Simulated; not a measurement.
# SrGaCSi, PBEsol: a self-consistent calculation at fixed positions

Program: an electronic-structure code (development build), plane waves with its own PAW datasets. The cell is a known structure type with other elements put in, then strained and with its atoms displaced. It was generated, and needn't be a real material.

## Input

Lengths are in Å, energies in eV and positions fractional. Keys for the starting density, mixing and convergence are left out.

```yaml
crystal:
  lattice:
    - [2.122951, 3.679075, -0.005279]
    - [-2.125984, 3.680826, -0.000293]
    - [-0.005956, -0.003842, 5.074735]
  atoms:
    - { symbol: Sr, position: [0.000349, 0.042308, 0.008037] }
    - { symbol: Ga, position: [0.667429, 0.711232, 0.56506] }
    - { symbol: C, position: [0.640652, 0.65847, 0.919193] }
    - { symbol: Si, position: [0.339084, 0.368344, 0.439153] }
kpoints:
  mp_grid: { grid: [5, 5, 4], shift: [0.5, 0.0, 0.0] }
magnetization:
  spin_polarized: false
scf:
  occupations: { method: fermi_dirac, width: 0.0192 }
  lower_state_search: "off"
hamiltonian:
  pseudopotentials: { kind: paw }
  xc: pbesol
basis:
  ecutwfc: 420
```

## Result

- Free energy: -8100.4982 eV per cell, -2025.1246 eV per atom (its zero depends on the PAW datasets)
- Energy extrapolated to zero smearing: -8100.4968 eV per cell
- Valence electrons: 31
- k-points at the start of the run: 51
- Spin: not polarised

Electrons near each atom are the smooth valence density's integral over a sphere (radii in Å: Sr 1.40, Ga 1.40, C 1.06, Si 1.40). The spheres may overlap, only waves up to 11 Å⁻¹ are summed, and the values aren't ionic charges.

| Atom | Electrons |
|---|---|
| Sr 1 | 8.25 |
| Ga 2 | 12.55 |
| C 3 | 3.63 |
| Si 4 | 3.10 |

Long-wave Fourier components of the smooth valence density, as its integral over the cell times exp(-iG·r), in electrons:

| h k l | d, Å | Re | Im |
|---|---|---|---|
| 0 0 1 | 5.075 | -2.31 | 4.74 |
| 0 1 0 | 3.681 | 0.39 | 9.44 |
| 1 1 0 | 3.680 | -3.03 | -9.60 |
| 1 0 0 | 3.678 | -1.97 | 9.53 |
| 1 0 -1 | 2.982 | 12.2 | -2.30 |
| 0 1 1 | 2.982 | 1.14 | -8.27 |
| 1 1 -1 | 2.981 | 6.20 | 4.69 |
| 0 1 -1 | 2.978 | 10.7 | -5.38 |
| 1 1 1 | 2.977 | 14.0 | -1.45 |
| 1 0 1 | 2.974 | 3.56 | -7.35 |
| 0 0 2 | 2.537 | 10.8 | -4.34 |
| 1 2 0 | 2.125 | 9.72 | -4.88 |
| 1 -1 0 | 2.124 | 10.8 | 2.79 |
| 2 1 0 | 2.124 | 10.8 | -2.29 |

This state isn't known to be the ground state.
